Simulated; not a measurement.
# Tl2HgAlS4, r2SCAN50: a self-consistent calculation at fixed positions

Program: an electronic-structure code (development build), plane waves with its own PAW datasets. The cell is a known structure type with other elements put in, at an estimated volume. It was generated, and needn't be a real material.

## Input

Lengths are in Å, energies in eV and positions fractional. Keys for the starting density, mixing and convergence are left out.

```yaml
crystal:
  lattice:
    - [-3.888068, 3.888068, 3.31391]
    - [3.888068, -3.888068, 3.31391]
    - [3.888068, 3.888068, -3.31391]
  atoms:
    - { symbol: Tl, position: [0.5, 0.0, 0.5] }
    - { symbol: Tl, position: [0.0, 0.5, 0.5] }
    - { symbol: Hg, position: [0.5, 0.5, 0.0] }
    - { symbol: Al, position: [0.0, 0.0, 0.0] }
    - { symbol: S, position: [0.42321, 0.42321, 0.36514] }
    - { symbol: S, position: [0.57679, 0.94193, 0.0] }
    - { symbol: S, position: [0.05807, 0.05807, 0.63486] }
    - { symbol: S, position: [0.94193, 0.57679, 0.0] }
kpoints:
  mp_grid: { grid: [2, 2, 2], shift: [0, 0, 0] }
magnetization:
  spin_polarized: false
scf:
  occupations: { method: fermi_dirac }
hamiltonian:
  pseudopotentials: { kind: paw }
  xc: r2scan50
basis:
  ecutwfc: 500
```

## Result

The hybrid ran on the mesh above. Its free energy and density were then corrected to a 4×4×4 mesh, by adding the change that an r2SCAN run showed between the two meshes.

- Free energy: -40892.6362 eV per cell, -5111.5795 eV per atom (its zero depends on the PAW datasets)
- Valence electrons: 73
- k-points at the start of the run: 4
- Spin: not polarised

Electrons near each atom are the smooth valence density's integral over a sphere (radii in Å: Tl 1.40, Hg 1.40, Al 1.40, S 1.32). The spheres may overlap, only waves up to 11 Å⁻¹ are summed, and the values aren't ionic charges.

| Atom | Electrons |
|---|---|
| Tl 1 | 11.10 |
| Tl 2 | 11.10 |
| Hg 3 | 18.49 |
| Al 4 | 1.66 |
| S 5 | 5.18 |
| S 6 | 5.18 |
| S 7 | 5.18 |
| S 8 | 5.18 |

Long-wave Fourier components of the smooth valence density, as its integral over the cell times exp(-iG·r), in electrons:

| h k l | d, Å | Re | Im |
|---|---|---|---|
| 1 -1 0 | 5.499 | 1.13 | 0.00 |
| 0 0 1 | 5.499 | 1.13 | 0.00 |
| 0 1 0 | 5.044 | -14.7 | 0.00 |
| 0 1 -1 | 5.044 | -14.7 | 0.00 |
| 1 0 0 | 5.044 | -14.7 | 0.00 |
| 1 0 -1 | 5.044 | -14.7 | 0.00 |
| 1 -1 1 | 3.888 | 23.2 | 0.00 |
| 1 -1 -1 | 3.888 | 23.2 | 0.00 |
| 1 1 -1 | 3.314 | 17.0 | 0.00 |
| 0 1 1 | 3.079 | -12.5 | 7.53 |
| 0 1 -2 | 3.079 | -12.5 | 7.53 |
| 1 0 1 | 3.079 | -12.5 | 7.53 |
| 1 0 -2 | 3.079 | -12.5 | 7.53 |
| 1 -2 0 | 3.079 | -12.5 | 7.53 |

This state isn't known to be the ground state.
